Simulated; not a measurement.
# Ag8Se4, PBE: a self-consistent calculation at fixed positions

Program: an electronic-structure code (development build), plane waves with its own PAW datasets. The cell is strained, with displaced atoms. It was generated, and needn't be a real material.

## Input

Lengths are in Å, energies in eV and positions fractional. Keys for the starting density, mixing and convergence are left out.

```yaml
crystal:
  lattice:
    - [7.112955, 0.019857, -0.042234]
    - [0.02211, 7.942337, -0.011957]
    - [-0.02594, -0.006595, 4.384152]
  atoms:
    - { symbol: Ag, position: [0.381068, 0.012946, 0.039329] }
    - { symbol: Ag, position: [0.607671, 0.001174, 0.488902] }
    - { symbol: Ag, position: [0.361026, 0.504691, 0.969073] }
    - { symbol: Ag, position: [0.609949, 0.48341, 0.516464] }
    - { symbol: Ag, position: [0.117597, 0.224521, 0.993554] }
    - { symbol: Ag, position: [0.88022, 0.759121, 0.528316] }
    - { symbol: Ag, position: [0.094366, 0.77672, 0.02097] }
    - { symbol: Ag, position: [0.889764, 0.219203, 0.473027] }
    - { symbol: Se, position: [0.29474, 0.294624, 0.521405] }
    - { symbol: Se, position: [0.705292, 0.734762, 0.009716] }
    - { symbol: Se, position: [0.302765, 0.729123, 0.492784] }
    - { symbol: Se, position: [0.69112, 0.287206, 0.967185] }
kpoints:
  mp_grid: { grid: [3, 3, 4], shift: [0.0, 0.0, 0.0] }
magnetization:
  spin_polarized: false
scf:
  occupations: { method: fermi_dirac }
  lower_state_search: "off"
hamiltonian:
  pseudopotentials: { kind: paw }
  xc: pbe
basis:
  ecutwfc: 420
```

## Result

- Free energy: -82598.6548 eV per cell, -6883.2212 eV per atom (its zero depends on the PAW datasets)
- Energy extrapolated to zero smearing: -82598.6079 eV per cell
- Valence electrons: 216
- k-points at the start of the run: 19
- Spin: not polarised

Electrons near each atom are the smooth valence density's integral over a sphere (radii in Å: Ag 1.40, Se 1.40). The spheres may overlap, only waves up to 11 Å⁻¹ are summed, and the values aren't ionic charges.

| Atom | Electrons |
|---|---|
| Ag 1 | 18.07 |
| Ag 2 | 18.04 |
| Ag 3 | 18.07 |
| Ag 4 | 18.09 |
| Ag 5 | 18.20 |
| Ag 6 | 18.19 |
| Ag 7 | 18.13 |
| Ag 8 | 18.11 |
| Se 9 | 15.03 |
| Se 10 | 15.00 |
| Se 11 | 14.94 |
| Se 12 | 14.98 |

Long-wave Fourier components of the smooth valence density, as the integral over the cell of the density times exp(-iG·r), in electrons:

| h k l | d, Å | Re | Im |
|---|---|---|---|
| 0 1 0 | 7.942 | -0.70 | -1.83 |
| 1 0 0 | 7.112 | -15.9 | -1.81 |
| 1 1 0 | 5.313 | 6.17 | 5.20 |
| 1 -1 0 | 5.284 | 11.4 | -1.54 |
| 0 0 1 | 4.384 | -0.47 | 1.49 |
| 0 2 0 | 3.971 | -44.2 | 2.60 |
| 0 1 -1 | 3.843 | -0.80 | 11.0 |
| 0 1 1 | 3.833 | 4.49 | -9.80 |
| 1 0 -1 | 3.752 | 5.78 | -26.9 |
| 1 0 1 | 3.712 | 1.74 | -30.1 |
| 2 0 0 | 3.556 | -24.2 | 0.43 |
| 1 2 0 | 3.475 | -68.8 | -8.81 |
| 1 -2 0 | 3.459 | -65.3 | -0.38 |
| 1 1 -1 | 3.400 | 2.36 | -11.9 |

This state isn't known to be the ground state.
